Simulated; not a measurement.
# As4Mn4, PBE: a self-consistent calculation at fixed positions

Program: an electronic-structure code (development build), plane waves with its own PAW datasets. The cell is disordered. It was generated, and needn't be a real material.

## Input

Lengths are in Å, energies in eV and positions fractional. Keys for the starting density, mixing and convergence are left out.

```yaml
crystal:
  lattice:
    - [4.974194, -0.258989, 0.725601]
    - [-0.522373, 4.749229, 0.202816]
    - [0.091483, -0.359794, 5.804862]
  atoms:
    - { symbol: As, position: [0.62194, 0.209108, 0.636583] }
    - { symbol: As, position: [0.205327, 0.370873, 0.55446] }
    - { symbol: As, position: [0.659053, 0.716278, 0.682899] }
    - { symbol: As, position: [0.959643, 0.004556, 0.351561] }
    - { symbol: Mn, position: [0.637625, 0.029422, 0.050598] }
    - { symbol: Mn, position: [0.847034, 0.492867, 0.268574] }
    - { symbol: Mn, position: [0.169465, 0.863929, 0.713168] }
    - { symbol: Mn, position: [0.302229, 0.402896, 0.979904] }
kpoints:
  mp_grid: { grid: [4, 4, 3], shift: [0.0, 0.0, 0.0] }
magnetization:
  spin_polarized: false
scf:
  occupations: { method: fermi_dirac }
  lower_state_search: "off"
hamiltonian:
  pseudopotentials: { kind: paw }
  xc: pbe
basis:
  ecutwfc: 420
```

## Result

- Free energy: -35010.9135 eV per cell, -4376.3642 eV per atom (its zero depends on the PAW datasets)
- Energy extrapolated to zero smearing: -35010.6174 eV per cell
- Valence electrons: 120
- k-points at the start of the run: 26
- Spin: not polarised

Electrons near each atom are the smooth valence density's integral over a sphere (radii in Å: As 1.40, Mn 1.40). The spheres may overlap, only waves up to 11 Å⁻¹ are summed, and the values aren't ionic charges.

| Atom | Electrons |
|---|---|
| As 1 | 14.56 |
| As 2 | 14.28 |
| As 3 | 14.44 |
| As 4 | 14.37 |
| Mn 5 | 14.20 |
| Mn 6 | 14.39 |
| Mn 7 | 14.44 |
| Mn 8 | 14.25 |

Long-wave Fourier components of the smooth valence density, as its integral over the cell times exp(-iG·r), in electrons:

| h k l | d, Å | Re | Im |
|---|---|---|---|
| 0 0 1 | 5.739 | -12.8 | 13.1 |
| 1 0 0 | 4.909 | 0.92 | 7.27 |
| 0 1 0 | 4.726 | 2.10 | -9.85 |
| 1 0 1 | 4.069 | 0.28 | -21.3 |
| 1 -1 0 | 3.696 | 6.71 | 4.93 |
| 0 1 1 | 3.656 | -7.48 | 2.44 |
| 0 1 -1 | 3.641 | 8.84 | -2.67 |
| 1 0 -1 | 3.465 | -28.5 | 16.4 |
| 1 -1 1 | 3.289 | -4.18 | 10.6 |
| 1 1 0 | 3.173 | -4.85 | 17.2 |
| 1 -1 -1 | 2.953 | -9.14 | 5.11 |
| 1 1 1 | 2.912 | -11.9 | 14.2 |
| 0 0 2 | 2.870 | -4.13 | -19.2 |
| 1 0 2 | 2.672 | -8.62 | 2.63 |

This state isn't known to be the ground state.
